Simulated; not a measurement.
# Pt3S4Cs2, a composed functional: a self-consistent calculation at fixed positions

Program: an electronic-structure code (development build), plane waves with its own PAW datasets. The cell is disordered. It was generated, and needn't be a real material. It carries a charge of -1 e.

## Input

Lengths are in Å, energies in eV and positions fractional. Keys for the starting density, mixing and convergence are left out.

```yaml
crystal:
  lattice:
    - [6.8457, 1.724185, -1.010517]
    - [-0.057589, 6.639346, -0.692098]
    - [0.03508, -0.754835, 5.997704]
  atoms:
    - { symbol: Pt, position: [0.215705, 0.700699, 0.943389] }
    - { symbol: S, position: [0.899307, 0.837121, 0.152688] }
    - { symbol: S, position: [0.183682, 0.984672, 0.695033] }
    - { symbol: S, position: [0.548728, 0.764314, 0.184215] }
    - { symbol: S, position: [0.964225, 0.236759, 0.952001] }
    - { symbol: Pt, position: [0.175578, 0.073215, 0.293272] }
    - { symbol: Pt, position: [0.803059, 0.042594, 0.558849] }
    - { symbol: Cs, position: [0.518302, 0.219494, 0.036097] }
    - { symbol: Cs, position: [0.687929, 0.595047, 0.665838] }
kpoints:
  mp_grid: { grid: [3, 3, 3], shift: [0.0, 0.0, 0.0] }
magnetization:
  spin_polarized: false
scf:
  occupations: { method: fermi_dirac, width: 0.056 }
  lower_state_search: "off"
hamiltonian:
  pseudopotentials: { kind: paw }
  xc: { exchange: rpw86, correlation: lda }
total_charge: -1
basis:
  ecutwfc: 420
```

## Result

- Free energy: -53381.6209 eV per cell, -5931.2912 eV per atom (its zero depends on the PAW datasets)
- Energy extrapolated to zero smearing: -53381.5797 eV per cell
- Valence electrons: 97
- k-points at the start of the run: 14
- Spin: not polarised

Electrons near each atom are the smooth valence density's integral over a sphere (radii in Å: Pt 1.40, S 1.32, Cs 1.40). The spheres may overlap, only waves up to 11 Å⁻¹ are summed, and the values aren't ionic charges.

| Atom | Electrons |
|---|---|
| Pt 1 | 16.78 |
| S 2 | 5.20 |
| S 3 | 5.21 |
| S 4 | 5.21 |
| S 5 | 5.23 |
| Pt 6 | 16.74 |
| Pt 7 | 16.77 |
| Cs 8 | 6.75 |
| Cs 9 | 6.75 |

Long-wave Fourier components of the smooth valence density, as the integral over the cell of the density times exp(-iG·r), in electrons:

| h k l | d, Å | Re | Im |
|---|---|---|---|
| 1 0 0 | 6.864 | 12.8 | -6.59 |
| 0 1 0 | 6.345 | 28.9 | 5.88 |
| 0 0 1 | 5.848 | 6.72 | -2.36 |
| 1 1 0 | 5.266 | 21.4 | -2.98 |
| 0 1 -1 | 4.790 | -11.5 | 22.4 |
| 1 0 -1 | 4.730 | 6.23 | -20.1 |
| 1 1 -1 | 4.516 | 14.2 | -4.76 |
| 1 -1 0 | 4.223 | 5.89 | 2.09 |
| 1 0 1 | 4.217 | -13.1 | -19.7 |
| 0 1 1 | 3.935 | -21.1 | 0.65 |
| 1 -1 1 | 3.523 | -23.6 | -18.9 |
| 1 1 1 | 3.501 | -6.87 | 12.7 |
| 2 0 0 | 3.432 | -22.6 | -10.6 |
| 2 1 0 | 3.339 | -6.53 | -7.76 |

This state isn't known to be the ground state.
